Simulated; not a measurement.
# Ta6Au2, PBEsol: a self-consistent calculation at fixed positions

Program: an electronic-structure code (development build), plane waves with its own PAW datasets. The cell matches entry 1510309 of the Crystallography Open Database, at 1.036 times its volume per atom.

## Input

Lengths are in Å, energies in eV and positions fractional. Keys for the starting density, mixing and convergence are left out.

```yaml
crystal:
  lattice:
    - [5.281475, 0.0, 0.0]
    - [0.0, 5.281475, 0.0]
    - [0.0, 0.0, 5.281475]
  atoms:
    - { symbol: Ta, position: [0.25, 0.0, 0.5] }
    - { symbol: Ta, position: [0.5, 0.75, 0.0] }
    - { symbol: Ta, position: [0.75, 0.0, 0.5] }
    - { symbol: Ta, position: [0.5, 0.25, 0.0] }
    - { symbol: Ta, position: [0.0, 0.5, 0.75] }
    - { symbol: Ta, position: [0.0, 0.5, 0.25] }
    - { symbol: Au, position: [0.0, 0.0, 0.0] }
    - { symbol: Au, position: [0.5, 0.5, 0.5] }
kpoints:
  mp_grid: { grid: [4, 4, 4], shift: [0.0, 0.0, 0.0] }
magnetization:
  spin_polarized: false
scf:
  occupations: { method: fermi_dirac, width: 0.0587 }
  lower_state_search: "off"
hamiltonian:
  pseudopotentials: { kind: paw }
  xc: pbesol
basis:
  ecutwfc: 420
```

## Result

- Free energy: -84853.6305 eV per cell, -10606.7038 eV per atom (its zero depends on the PAW datasets)
- Energy extrapolated to zero smearing: -84853.5657 eV per cell
- Valence electrons: 116
- k-points at the start of the run: 10
- Spin: not polarised

Electrons near each atom are the smooth valence density's integral over a sphere (radii in Å: Ta 1.40, Au 1.40). The spheres may overlap, only waves up to 11 Å⁻¹ are summed, and the values aren't ionic charges.

| Atom | Electrons |
|---|---|
| Ta 1 | 11.23 |
| Ta 2 | 11.23 |
| Ta 3 | 11.23 |
| Ta 4 | 11.23 |
| Ta 5 | 11.23 |
| Ta 6 | 11.23 |
| Au 7 | 18.05 |
| Au 8 | 18.05 |

Long-wave Fourier components of the smooth valence density, as its integral over the cell times exp(-iG·r), in electrons:

| h k l | d, Å | Re | Im |
|---|---|---|---|
| 0 1 1 | 3.735 | 11.0 | 0.00 |
| 0 1 -1 | 3.735 | 11.0 | 0.00 |
| 1 0 1 | 3.735 | 11.0 | 0.00 |
| 1 0 -1 | 3.735 | 11.0 | 0.00 |
| 1 1 0 | 3.735 | 11.0 | 0.00 |
| 1 -1 0 | 3.735 | 11.0 | 0.00 |
| 0 0 2 | 2.641 | 31.9 | 0.00 |
| 0 2 0 | 2.641 | 31.9 | 0.00 |
| 2 0 0 | 2.641 | 31.9 | 0.00 |
| 0 1 2 | 2.362 | 18.5 | 0.00 |
| 0 1 -2 | 2.362 | 18.5 | 0.00 |
| 0 2 1 | 2.362 | -18.5 | 0.00 |
| 0 2 -1 | 2.362 | -18.5 | 0.00 |
| 1 0 2 | 2.362 | -18.5 | 0.00 |

This state isn't known to be the ground state.
